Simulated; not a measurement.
# ThPd2Ge2, a composed functional: a self-consistent calculation at fixed positions

Program: an electronic-structure code (development build), plane waves with its own PAW datasets. The cell matches entry 1539345 of the Crystallography Open Database, at 0.983 times its volume per atom.

## Input

Lengths are in Å, energies in eV and positions fractional. Keys for the starting density, mixing and convergence are left out.

```yaml
crystal:
  lattice:
    - [0.0, 4.271087, 0.0]
    - [4.271087, 0.0, 0.0]
    - [2.135543, 2.135543, -5.023872]
  atoms:
    - { symbol: Th, position: [0.0, 0.0, 0.0] }
    - { symbol: Pd, position: [0.75, 0.25, 0.5] }
    - { symbol: Pd, position: [0.25, 0.75, 0.5] }
    - { symbol: Ge, position: [0.375, 0.375, 0.25] }
    - { symbol: Ge, position: [0.625, 0.625, 0.75] }
kpoints:
  mp_grid: { grid: [5, 5, 4], shift: [0.0, 0.0, 0.5] }
magnetization:
  spin_polarized: false
scf:
  occupations: { method: fermi_dirac }
  lower_state_search: "off"
hamiltonian:
  pseudopotentials: { kind: paw }
  xc: { exchange: slater, correlation: pbe }
basis:
  ecutwfc: 420
```

## Result

- Free energy: -34717.6055 eV per cell, -6943.5211 eV per atom (its zero depends on the PAW datasets)
- Energy extrapolated to zero smearing: -34717.5626 eV per cell
- Valence electrons: 76
- k-points at the start of the run: 30
- Spin: not polarised

Electrons near each atom are the smooth valence density's integral over a sphere (radii in Å: Th 1.40, Pd 1.40, Ge 1.40). The spheres may overlap, only waves up to 11 Å⁻¹ are summed, and the values aren't ionic charges.

| Atom | Electrons |
|---|---|
| Th 1 | 8.43 |
| Pd 2 | 17.59 |
| Pd 3 | 17.59 |
| Ge 4 | 13.35 |
| Ge 5 | 13.35 |

Long-wave Fourier components of the smooth valence density, as its integral over the cell times exp(-iG·r), in electrons:

| h k l | d, Å | Re | Im |
|---|---|---|---|
| 0 0 1 | 5.024 | -22.8 | 0.00 |
| 0 1 0 | 3.931 | -9.71 | 0.00 |
| 0 1 1 | 3.931 | -9.71 | 0.00 |
| 1 0 0 | 3.931 | -9.71 | 0.00 |
| 1 0 1 | 3.931 | -9.71 | 0.00 |
| 1 1 1 | 3.020 | -0.24 | 0.00 |
| 1 -1 0 | 3.020 | -0.25 | 0.00 |
| 0 1 2 | 2.636 | 15.3 | 0.00 |
| 1 0 2 | 2.636 | 15.3 | 0.00 |
| 0 1 -1 | 2.636 | 15.3 | 0.00 |
| 1 0 -1 | 2.636 | 15.3 | 0.00 |
| 1 1 0 | 2.588 | 22.9 | 0.00 |
| 1 1 2 | 2.588 | 22.9 | 0.00 |
| 1 -1 1 | 2.588 | 22.9 | 0.00 |

This state isn't known to be the ground state.
